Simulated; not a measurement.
# Li3LaBi2, PBE with spin-orbit coupling: a self-consistent calculation at fixed positions

Program: an electronic-structure code (development build), plane waves with its own PAW datasets. The cell is strained, with displaced atoms. It was generated, and needn't be a real material.

## Input

Lengths are in Å, energies in eV and positions fractional. Keys for the starting density, mixing and convergence are left out.

```yaml
crystal:
  lattice:
    - [4.743089, 0.004044, -0.001729]
    - [-2.368042, 4.111704, -0.003571]
    - [-0.002774, -0.008217, 7.571828]
  atoms:
    - { symbol: Li, position: [0.314023, 0.651048, 0.643114] }
    - { symbol: Li, position: [0.650131, 0.32754, 0.345249] }
    - { symbol: Li, position: [0.000896, 0.019707, 0.508525] }
    - { symbol: La, position: [0.991428, 0.990376, 0.001413] }
    - { symbol: Bi, position: [0.323422, 0.654538, 0.257349] }
    - { symbol: Bi, position: [0.671699, 0.334663, 0.745177] }
kpoints:
  mp_grid: { grid: [5, 5, 3], shift: [0.0, 0.0, 0.5] }
magnetization:
  noncollinear: true
  spin_orbit: true
scf:
  occupations: { method: methfessel_paxton, width: 0.0516 }
hamiltonian:
  pseudopotentials: { kind: paw_fr }
  xc: pbe
basis:
  ecutwfc: 420
```

## Result

- Free energy: -31750.6640 eV per cell, -5291.7773 eV per atom (its zero depends on the PAW datasets)
- Energy extrapolated to zero smearing: -31750.6640 eV per cell
- Valence electrons: 50
- k-points at the start of the run: 38
- Spin: spinor wavefunctions, with every site's spin moment under 0.01 μB

Electrons near each atom are the smooth valence density's integral over a sphere (radii in Å: Li 1.40, La 1.40, Bi 1.40). The spheres may overlap, only waves up to 11 Å⁻¹ are summed, and the values aren't ionic charges.

| Atom | Electrons |
|---|---|
| Li 1 | 2.71 |
| Li 2 | 2.70 |
| Li 3 | 2.48 |
| La 4 | 8.16 |
| Bi 5 | 13.06 |
| Bi 6 | 13.05 |

Long-wave Fourier components of the smooth valence density, as its integral over the cell times exp(-iG·r), in electrons:

| h k l | d, Å | Re | Im |
|---|---|---|---|
| 0 0 1 | 7.572 | 2.22 | -0.05 |
| 0 1 0 | 4.114 | -5.40 | -0.44 |
| 1 0 0 | 4.112 | -3.59 | -0.07 |
| 1 -1 0 | 4.106 | -4.51 | 0.32 |
| 0 0 2 | 3.786 | -13.4 | -0.10 |
| 0 1 -1 | 3.618 | -8.41 | -0.03 |
| 1 0 -1 | 3.616 | 18.8 | 0.50 |
| 0 1 1 | 3.611 | 18.2 | 0.90 |
| 1 0 1 | 3.611 | -9.36 | 0.84 |
| 1 -1 1 | 3.610 | 18.3 | -0.80 |
| 1 -1 -1 | 3.609 | -8.78 | -0.13 |
| 0 1 -2 | 2.789 | 11.6 | 0.69 |
| 1 0 -2 | 2.788 | 14.3 | 0.75 |
| 1 -1 2 | 2.784 | 15.0 | 0.13 |

This state isn't known to be the ground state.
